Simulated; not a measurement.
# O4Ni4, PBE: a self-consistent calculation at fixed positions

Program: an electronic-structure code (development build), plane waves with its own PAW datasets. The cell is a crystal's, with a point defect. It was generated, and needn't be a real material.

## Input

Lengths are in Å, energies in eV and positions fractional. Keys for the starting density, mixing and convergence are left out.

```yaml
crystal:
  lattice:
    - [5.742387, -0.143714, 0.007797]
    - [-0.071857, 2.826799, 0.039516]
    - [0.006854, 0.06948, 5.001449]
  atoms:
    - { symbol: O, position: [0.995541, 0.006431, 0.255642] }
    - { symbol: Ni, position: [0.500697, 0.009112, 0.25381] }
    - { symbol: O, position: [0.00069, 0.000135, 0.741921] }
    - { symbol: O, position: [0.498023, 0.990953, 0.757827] }
    - { symbol: Ni, position: [0.245111, 0.99398, 0.001256] }
    - { symbol: Ni, position: [0.746455, 0.993848, 0.003754] }
    - { symbol: Ni, position: [0.994057, 0.501413, 0.502687] }
    - { symbol: O, position: [0.500854, 0.50377, 0.519145] }
kpoints:
  mp_grid: { grid: [3, 6, 4], shift: [0.0, 0.5, 0.0] }
magnetization:
  spin_polarized: false
scf:
  occupations: { method: fermi_dirac }
  lower_state_search: "off"
hamiltonian:
  pseudopotentials: { kind: paw }
  xc: pbe
basis:
  ecutwfc: 420
```

## Result

- Free energy: -25618.6724 eV per cell, -3202.3340 eV per atom (its zero depends on the PAW datasets)
- Energy extrapolated to zero smearing: -25618.5871 eV per cell
- Valence electrons: 96
- k-points at the start of the run: 36
- Spin: not polarised

Electrons near each atom are the smooth valence density's integral over a sphere (radii in Å: O 0.95, Ni 1.38). The spheres may overlap, only waves up to 11 Å⁻¹ are summed, and the values aren't ionic charges.

| Atom | Electrons |
|---|---|
| O 1 | 5.72 |
| Ni 2 | 18.79 |
| O 3 | 5.73 |
| O 4 | 5.52 |
| Ni 5 | 18.53 |
| Ni 6 | 18.64 |
| Ni 7 | 18.51 |
| O 8 | 5.49 |

Long-wave Fourier components of the smooth valence density, as its integral over the cell times exp(-iG·r), in electrons:

| h k l | d, Å | Re | Im |
|---|---|---|---|
| 1 0 0 | 5.737 | 0.11 | 0.78 |
| 0 0 1 | 5.000 | 10.2 | -10.3 |
| 1 0 1 | 3.776 | -9.73 | 9.08 |
| 1 0 -1 | 3.762 | -10.7 | -10.2 |
| 2 0 0 | 2.868 | 16.7 | -0.28 |
| 0 1 0 | 2.823 | 34.5 | 0.53 |
| 1 -1 0 | 2.585 | -17.0 | -0.73 |
| 0 0 2 | 2.500 | 16.9 | -1.42 |
| 2 0 1 | 2.492 | -40.8 | -9.63 |
| 0 1 1 | 2.488 | 39.0 | -8.75 |
| 2 0 -1 | 2.484 | -40.7 | 5.29 |
| 1 1 0 | 2.484 | -16.7 | -0.03 |
| 0 1 -1 | 2.429 | 40.5 | 10.1 |
| 1 -1 -1 | 2.319 | 8.36 | -7.95 |

This state isn't known to be the ground state.
